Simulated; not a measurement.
# Tl2Na2, PBE: a self-consistent calculation at fixed positions

Program: an electronic-structure code (development build), plane waves with its own PAW datasets. The cell is a crystal's, with a point defect. It was generated, and needn't be a real material.

## Input

Lengths are in Å, energies in eV and positions fractional. Keys for the starting density, mixing and convergence are left out.

```yaml
crystal:
  lattice:
    - [0.033871, 3.622195, 3.41137]
    - [3.740348, -0.071443, 3.516683]
    - [3.714436, 3.701597, -0.045531]
  atoms:
    - { symbol: Tl, position: [0.517397, 0.502819, 0.486675] }
    - { symbol: Na, position: [0.752517, 0.748321, 0.753689] }
    - { symbol: Tl, position: [0.002204, 0.988583, 0.995426] }
    - { symbol: Na, position: [0.263718, 0.248758, 0.245267] }
kpoints:
  mp_grid: { grid: [5, 4, 4], shift: [0.0, 0.5, 0.0] }
magnetization:
  spin_polarized: false
scf:
  occupations: { method: methfessel_paxton, width: 0.0156 }
  lower_state_search: "off"
hamiltonian:
  pseudopotentials: { kind: paw }
  xc: pbe
basis:
  ecutwfc: 420
```

## Result

- Free energy: -25861.2657 eV per cell, -6465.3164 eV per atom (its zero depends on the PAW datasets)
- Energy extrapolated to zero smearing: -25861.2656 eV per cell
- Valence electrons: 44
- k-points at the start of the run: 40
- Spin: not polarised

Electrons near each atom are the smooth valence density's integral over a sphere (radii in Å: Tl 1.40, Na 1.40). The spheres may overlap, only waves up to 11 Å⁻¹ are summed, and the values aren't ionic charges.

| Atom | Electrons |
|---|---|
| Tl 1 | 11.31 |
| Na 2 | 8.39 |
| Tl 3 | 11.31 |
| Na 4 | 8.39 |

Long-wave Fourier components of the smooth valence density, as its integral over the cell times exp(-iG·r), in electrons:

| h k l | d, Å | Re | Im |
|---|---|---|---|
| 0 1 0 | 4.268 | -0.04 | 0.82 |
| 0 0 1 | 4.226 | 0.42 | -0.50 |
| 1 1 1 | 4.154 | 0.12 | 1.18 |
| 1 0 0 | 4.102 | -0.47 | 0.90 |
| 0 1 1 | 3.710 | 2.40 | 1.22 |
| 1 0 1 | 3.695 | 2.43 | 0.60 |
| 1 1 0 | 3.484 | 1.86 | 0.04 |
| 1 1 2 | 2.622 | 24.1 | 0.47 |
| 1 -1 0 | 2.615 | 24.0 | -1.78 |
| 0 1 -1 | 2.590 | 23.9 | -0.26 |
| 1 2 1 | 2.561 | 23.6 | 0.19 |
| 1 0 -1 | 2.519 | 23.2 | -1.96 |
| 2 1 1 | 2.483 | 22.9 | -1.51 |
| 1 -1 1 | 2.246 | -0.09 | -0.22 |

This state isn't known to be the ground state.
